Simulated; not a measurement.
# Ca2O6Co2, PBE +U: a self-consistent calculation at fixed positions

Program: an electronic-structure code (development build), plane waves with its own PAW datasets. The cell is a known structure type with other elements put in, at an estimated volume. It was generated, and needn't be a real material.

## Input

Lengths are in Å, energies in eV and positions fractional. Keys for the starting density, mixing and convergence are left out.

```yaml
crystal:
  lattice:
    - [0.0, 3.70614806, 3.70614806]
    - [3.70614806, 0.0, 3.70614806]
    - [3.70614806, 3.70614806, 0.0]
  atoms:
    - { symbol: Ca, position: [0.0, 0.0, 0.0] }
    - { symbol: O, position: [0.0, 0.0, 0.5] }
    - { symbol: O, position: [0.5, 0.5, 0.0] }
    - { symbol: O, position: [0.5, 0.0, 0.0] }
    - { symbol: O, position: [0.0, 0.5, 0.5] }
    - { symbol: O, position: [0.5, 0.0, 0.5] }
    - { symbol: O, position: [0.0, 0.5, 0.0] }
    - { symbol: Ca, position: [0.5, 0.5, 0.5] }
    - { symbol: Co, position: [0.25, 0.25, 0.25], spin: 3.0 }
    - { symbol: Co, position: [0.75, 0.75, 0.75], spin: 3.0 }
kpoints:
  mp_grid: { grid: [4, 4, 4], shift: [0.0, 0.0, 0.0] }
magnetization:
  spin_polarized: true
scf:
  occupations: { method: fermi_dirac }
hamiltonian:
  pseudopotentials: { kind: paw }
  xc: pbe
  hubbard:
    projectors: all-electron-ortho-atomic
    sites:
      - { species: Co, l: d, u_eff: 4.13 }
      - { species: O, l: p, u_eff: 0.0 }
    v: [{ species: [Co, O], l: [d, p], v: 0.4, r_cut: 2.224 }]
basis:
  ecutwfc: 420
```

## Result

- Free energy: -17287.4450 eV per cell, -1728.7445 eV per atom (its zero depends on the PAW datasets)
- Energy extrapolated to zero smearing: -17287.3726 eV per cell
- Valence electrons: 90
- k-points at the start of the run: 36 (the crystal's symmetry wasn't imposed)
- Spin: collinear
- Total spin moment of the cell: about 4.9 μB

Electrons near each atom are the smooth valence density's integral over a sphere (radii in Å: Ca 1.40, O 0.95, Co 1.39). The spheres may overlap, only waves up to 11 Å⁻¹ are summed, and the values aren't ionic charges. The spin moments are the program's own, from other spheres that don't overlap.

| Atom | Electrons | Spin moment, μB |
|---|---|---|
| Ca 1 | 8.48 | 0.01 |
| O 2 | 5.71 | 0.08 |
| O 3 | 5.71 | 0.08 |
| O 4 | 5.71 | 0.10 |
| O 5 | 5.71 | 0.10 |
| O 6 | 5.71 | 0.10 |
| O 7 | 5.71 | 0.10 |
| Ca 8 | 8.48 | 0.01 |
| Co 9 | 18.40 | 1.54 |
| Co 10 | 18.32 | 2.33 |

Long-wave Fourier components of the smooth valence density, as the integral over the cell of the density times exp(-iG·r), in electrons:

| h k l | d, Å | Re | Im |
|---|---|---|---|
| 0 0 1 | 4.279 | 0.00 | -0.06 |
| 0 1 0 | 4.279 | 0.00 | -0.04 |
| 1 0 0 | 4.279 | 0.00 | -0.04 |
| 1 1 1 | 4.279 | 0.00 | 0.05 |
| 0 1 1 | 3.706 | -23.8 | 0.00 |
| 1 0 1 | 3.706 | -23.8 | 0.00 |
| 1 1 0 | 3.706 | -23.8 | 0.00 |
| 0 1 -1 | 2.621 | 24.7 | 0.00 |
| 1 0 -1 | 2.621 | 24.7 | 0.00 |
| 1 1 2 | 2.621 | 24.6 | 0.00 |
| 1 -1 0 | 2.621 | 24.7 | 0.00 |
| 1 2 1 | 2.621 | 24.7 | 0.00 |
| 2 1 1 | 2.621 | 24.7 | 0.00 |
| 0 1 2 | 2.235 | 0.00 | 0.11 |

This state isn't known to be the ground state.
